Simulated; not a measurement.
# Al2P2, PBE: a self-consistent calculation at fixed positions

Program: an electronic-structure code (development build), plane waves with its own PAW datasets. The cell is strained, with displaced atoms. It was generated, and needn't be a real material.

## Input

Lengths are in Å, energies in eV and positions fractional. Keys for the starting density, mixing and convergence are left out.

```yaml
crystal:
  lattice:
    - [-2.678408, 0.018011, 2.813124]
    - [2.709628, 0.03499, 2.844344]
    - [0.016979, 5.366167, 0.053001]
  atoms:
    - { symbol: Al, position: [0.000877, 0.013338, 0.016237] }
    - { symbol: Al, position: [0.538468, 0.467179, 0.510446] }
    - { symbol: P, position: [0.009246, 0.530801, 0.238899] }
    - { symbol: P, position: [0.467996, 0.000752, 0.74942] }
kpoints:
  mp_grid: { grid: [5, 5, 4], shift: [0.0, 0.5, 0.0] }
magnetization:
  spin_polarized: false
scf:
  occupations: { method: fermi_dirac }
  lower_state_search: "off"
hamiltonian:
  pseudopotentials: { kind: paw }
  xc: pbe
basis:
  ecutwfc: 420
```

## Result

- Free energy: -2588.4112 eV per cell, -647.1028 eV per atom (its zero depends on the PAW datasets)
- Energy extrapolated to zero smearing: -2588.4112 eV per cell
- Valence electrons: 16
- k-points at the start of the run: 51
- Spin: not polarised

Electrons near each atom are the smooth valence density's integral over a sphere (radii in Å: Al 1.40, P 1.39). The spheres may overlap, only waves up to 11 Å⁻¹ are summed, and the values aren't ionic charges.

| Atom | Electrons |
|---|---|
| Al 1 | 2.39 |
| Al 2 | 2.27 |
| P 3 | 4.78 |
| P 4 | 4.76 |

Long-wave Fourier components of the smooth valence density, as its integral over the cell times exp(-iG·r), in electrons:

| h k l | d, Å | Re | Im |
|---|---|---|---|
| 0 0 1 | 5.365 | 0.25 | -0.04 |
| 0 1 0 | 3.923 | 0.07 | 0.23 |
| 1 0 0 | 3.880 | 0.08 | -0.49 |
| 0 1 1 | 3.194 | 1.50 | 4.23 |
| 1 0 1 | 3.157 | 1.61 | -4.33 |
| 0 1 -1 | 3.140 | 0.57 | -3.93 |
| 1 0 -1 | 3.131 | 0.99 | 4.01 |
| 1 1 0 | 2.828 | -2.43 | 0.05 |
| 1 -1 0 | 2.694 | -2.18 | -0.61 |
| 0 0 2 | 2.683 | -2.18 | -0.29 |
| 1 1 1 | 2.522 | 0.40 | -0.01 |
| 1 1 -1 | 2.482 | -0.48 | 0.01 |
| 1 -1 -1 | 2.413 | -0.12 | 0.01 |
| 1 -1 1 | 2.401 | 0.03 | 0.03 |

This state isn't known to be the ground state.
